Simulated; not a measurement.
# Y2, r2SCAN: a self-consistent calculation at fixed positions

Program: an electronic-structure code (development build), plane waves with its own PAW datasets. The cell is a known structure type with other elements put in, at an estimated volume. It was generated, and needn't be a real material.

## Input

Lengths are in Å, energies in eV and positions fractional. Keys for the starting density, mixing and convergence are left out.

```yaml
crystal:
  lattice:
    - [1.724584, 2.987062, 0.0]
    - [-1.724584, 2.987062, 0.0]
    - [0.0, 0.0, 5.396144]
  atoms:
    - { symbol: "Y", position: [0.33333, 0.33334, 0.25] }
    - { symbol: "Y", position: [0.66666, 0.66667, 0.75] }
kpoints:
  mp_grid: { grid: [6, 6, 4], shift: [0.0, 0.0, 0.5] }
magnetization:
  spin_polarized: false
scf:
  occupations: { method: fermi_dirac, width: 0.1379 }
  lower_state_search: "off"
hamiltonian:
  pseudopotentials: { kind: paw }
  xc: r2scan
basis:
  ecutwfc: 500
```

## Result

- Free energy: -7719.2142 eV per cell, -3859.6071 eV per atom (its zero depends on the PAW datasets)
- Energy extrapolated to zero smearing: -7719.1269 eV per cell
- Valence electrons: 22
- k-points at the start of the run: 14
- Spin: not polarised

Electrons near each atom are the smooth valence density's integral over a sphere (radii in Å: Y 1.40). The spheres may overlap, only waves up to 11 Å⁻¹ are summed, and the values aren't ionic charges.

| Atom | Electrons |
|---|---|
| Y 1 | 8.98 |
| Y 2 | 8.98 |

Long-wave Fourier components of the smooth valence density, as its integral over the cell times exp(-iG·r), in electrons:

| h k l | d, Å | Re | Im |
|---|---|---|---|
| 0 1 0 | 2.987 | -5.16 | 0.00 |
| 1 1 0 | 2.987 | -5.16 | 0.00 |
| 1 0 0 | 2.987 | -5.16 | 0.00 |
| 0 0 2 | 2.698 | -9.11 | 0.00 |
| 0 1 1 | 2.613 | -7.59 | 0.00 |
| 0 1 -1 | 2.613 | 7.59 | 0.00 |
| 1 1 1 | 2.613 | 7.59 | 0.00 |
| 1 1 -1 | 2.613 | -7.59 | 0.00 |
| 1 0 1 | 2.613 | -7.59 | 0.00 |
| 1 0 -1 | 2.613 | 7.59 | 0.00 |
| 0 1 2 | 2.002 | 2.96 | 0.00 |
| 0 1 -2 | 2.002 | 2.96 | 0.00 |
| 1 0 2 | 2.002 | 2.96 | 0.00 |
| 1 0 -2 | 2.002 | 2.96 | 0.00 |

This state isn't known to be the ground state.
